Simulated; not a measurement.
# Fe2O6Ba2, r2SCAN: a self-consistent calculation at fixed positions

Program: an electronic-structure code (development build), plane waves with its own PAW datasets. The cell matches entry 4124844 of the Crystallography Open Database, at 0.977 times its volume per atom.

## Input

Lengths are in Å, energies in eV and positions fractional. Keys for the starting density, mixing and convergence are left out.

```yaml
crystal:
  lattice:
    - [3.9892047, 0.0, 3.9892047]
    - [0.0, 3.9892047, 0.0]
    - [3.9892047, 0.0, -3.9892047]
  atoms:
    - { symbol: Fe, position: [0.0, 0.5, 0.5] }
    - { symbol: Fe, position: [0.5, 0.5, 0.0] }
    - { symbol: O, position: [0.25, 0.5, 0.25] }
    - { symbol: O, position: [0.75, 0.5, 0.75] }
    - { symbol: O, position: [0.25, 0.5, 0.75] }
    - { symbol: O, position: [0.75, 0.5, 0.25] }
    - { symbol: O, position: [0.0, 0.0, 0.5] }
    - { symbol: O, position: [0.5, 0.0, 0.0] }
    - { symbol: Ba, position: [0.0, 0.0, 0.0] }
    - { symbol: Ba, position: [0.5, 0.0, 0.5] }
kpoints:
  mp_grid: { grid: [3, 5, 3], shift: [0.5, 0.0, 0.5] }
magnetization:
  spin_polarized: true
scf:
  occupations: { method: gaussian, width: 0.0177 }
hamiltonian:
  pseudopotentials: { kind: paw }
  xc: r2scan
basis:
  ecutwfc: 500
```

## Result

- Free energy: -24318.4332 eV per cell, -2431.8433 eV per atom (its zero depends on the PAW datasets)
- Energy extrapolated to zero smearing: -24318.4329 eV per cell
- Valence electrons: 88
- k-points at the start of the run: 9
- Spin: collinear
- Total spin moment of the cell: about 8.0 μB

Electrons near each atom are the smooth valence density's integral over a sphere (radii in Å: Fe 1.40, O 0.95, Ba 1.40). The spheres may overlap, only waves up to 11 Å⁻¹ are summed, and the values aren't ionic charges. The spin moments are the program's own, from other spheres that don't overlap.

| Atom | Electrons | Spin moment, μB |
|---|---|---|
| Fe 1 | 15.92 | 3.34 |
| Fe 2 | 15.92 | 3.34 |
| O 3 | 5.66 | 0.13 |
| O 4 | 5.66 | 0.13 |
| O 5 | 5.66 | 0.13 |
| O 6 | 5.66 | 0.13 |
| O 7 | 5.66 | 0.12 |
| O 8 | 5.66 | 0.12 |
| Ba 9 | 7.43 | 0.01 |
| Ba 10 | 7.43 | 0.01 |

Long-wave Fourier components of the smooth valence density, as its integral over the cell times exp(-iG·r), in electrons:

| h k l | d, Å | Re | Im |
|---|---|---|---|
| 1 0 -1 | 3.989 | -25.1 | 0.00 |
| 0 1 0 | 3.989 | -25.2 | 0.00 |
| 1 0 1 | 3.989 | -25.1 | 0.00 |
| 0 0 2 | 2.821 | 18.9 | 0.00 |
| 1 1 1 | 2.821 | 18.9 | 0.00 |
| 1 1 -1 | 2.821 | 18.9 | 0.00 |
| 1 -1 1 | 2.821 | 18.9 | 0.00 |
| 1 -1 -1 | 2.821 | 18.9 | 0.00 |
| 2 0 0 | 2.821 | 18.9 | 0.00 |
| 0 1 2 | 2.303 | 6.37 | 0.00 |
| 0 1 -2 | 2.303 | 6.37 | 0.00 |
| 2 1 0 | 2.303 | 6.37 | 0.00 |
| 2 -1 0 | 2.303 | 6.37 | 0.00 |
| 2 0 -2 | 1.995 | 36.4 | 0.00 |

This state isn't known to be the ground state.
